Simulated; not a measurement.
# Br4S4Sb4, r2SCAN: a self-consistent calculation at fixed positions

Program: an electronic-structure code (development build), plane waves with its own PAW datasets. The cell is strained, with displaced atoms. It was generated, and needn't be a real material.

## Input

Lengths are in Å, energies in eV and positions fractional. Keys for the starting density, mixing and convergence are left out.

```yaml
crystal:
  lattice:
    - [8.21109, -0.244954, -0.013756]
    - [-0.290542, 9.999876, 0.158083]
    - [-0.006617, 0.064113, 3.945283]
  atoms:
    - { symbol: Br, position: [0.512524, 0.843003, 0.20083] }
    - { symbol: Br, position: [0.467631, 0.180503, 0.781299] }
    - { symbol: Br, position: [0.012223, 0.692933, 0.240941] }
    - { symbol: Br, position: [0.976693, 0.337401, 0.769234] }
    - { symbol: S, position: [0.825851, 0.06459, 0.224723] }
    - { symbol: S, position: [0.14033, 0.949566, 0.767727] }
    - { symbol: S, position: [0.326419, 0.457152, 0.262422] }
    - { symbol: S, position: [0.687178, 0.56166, 0.721512] }
    - { symbol: Sb, position: [0.120427, 0.129495, 0.312483] }
    - { symbol: Sb, position: [0.901268, 0.868944, 0.72075] }
    - { symbol: Sb, position: [0.640875, 0.360145, 0.225735] }
    - { symbol: Sb, position: [0.377252, 0.62453, 0.718313] }
kpoints:
  mp_grid: { grid: [3, 2, 5], shift: [0.5, 0.0, 0.5] }
magnetization:
  spin_polarized: false
scf:
  occupations: { method: fermi_dirac, width: 0.038 }
  lower_state_search: "off"
hamiltonian:
  pseudopotentials: { kind: paw }
  xc: r2scan
basis:
  ecutwfc: 500
```

## Result

- Free energy: -40794.7444 eV per cell, -3399.5620 eV per atom (its zero depends on the PAW datasets)
- Energy extrapolated to zero smearing: -40794.7444 eV per cell
- Valence electrons: 112
- k-points at the start of the run: 16
- Spin: not polarised

Electrons near each atom are the smooth valence density's integral over a sphere (radii in Å: Br 1.40, S 1.32, Sb 1.40). The spheres may overlap, only waves up to 11 Å⁻¹ are summed, and the values aren't ionic charges.

| Atom | Electrons |
|---|---|
| Br 1 | 6.03 |
| Br 2 | 6.05 |
| Br 3 | 6.08 |
| Br 4 | 6.02 |
| S 5 | 5.23 |
| S 6 | 5.66 |
| S 7 | 5.26 |
| S 8 | 5.15 |
| Sb 9 | 12.86 |
| Sb 10 | 13.20 |
| Sb 11 | 12.69 |
| Sb 12 | 12.83 |

Long-wave Fourier components of the smooth valence density, as the integral over the cell of the density times exp(-iG·r), in electrons:

| h k l | d, Å | Re | Im |
|---|---|---|---|
| 0 1 0 | 9.983 | 0.84 | -0.53 |
| 1 0 0 | 8.200 | 3.88 | 0.18 |
| 1 -1 0 | 6.528 | 22.1 | -2.34 |
| 1 1 0 | 6.162 | 25.3 | 0.35 |
| 0 2 0 | 4.992 | -1.53 | 0.43 |
| 1 -2 0 | 4.380 | 23.1 | -4.24 |
| 1 2 0 | 4.157 | -22.7 | 0.84 |
| 2 0 0 | 4.100 | 11.2 | 1.22 |
| 0 0 1 | 3.944 | -3.57 | 0.63 |
| 2 -1 0 | 3.874 | 28.3 | -6.85 |
| 2 1 0 | 3.717 | -16.1 | 1.91 |
| 0 1 1 | 3.709 | -21.1 | -2.33 |
| 0 1 -1 | 3.629 | 18.7 | -0.23 |
| 1 0 -1 | 3.557 | -6.13 | 2.58 |

This state isn't known to be the ground state.
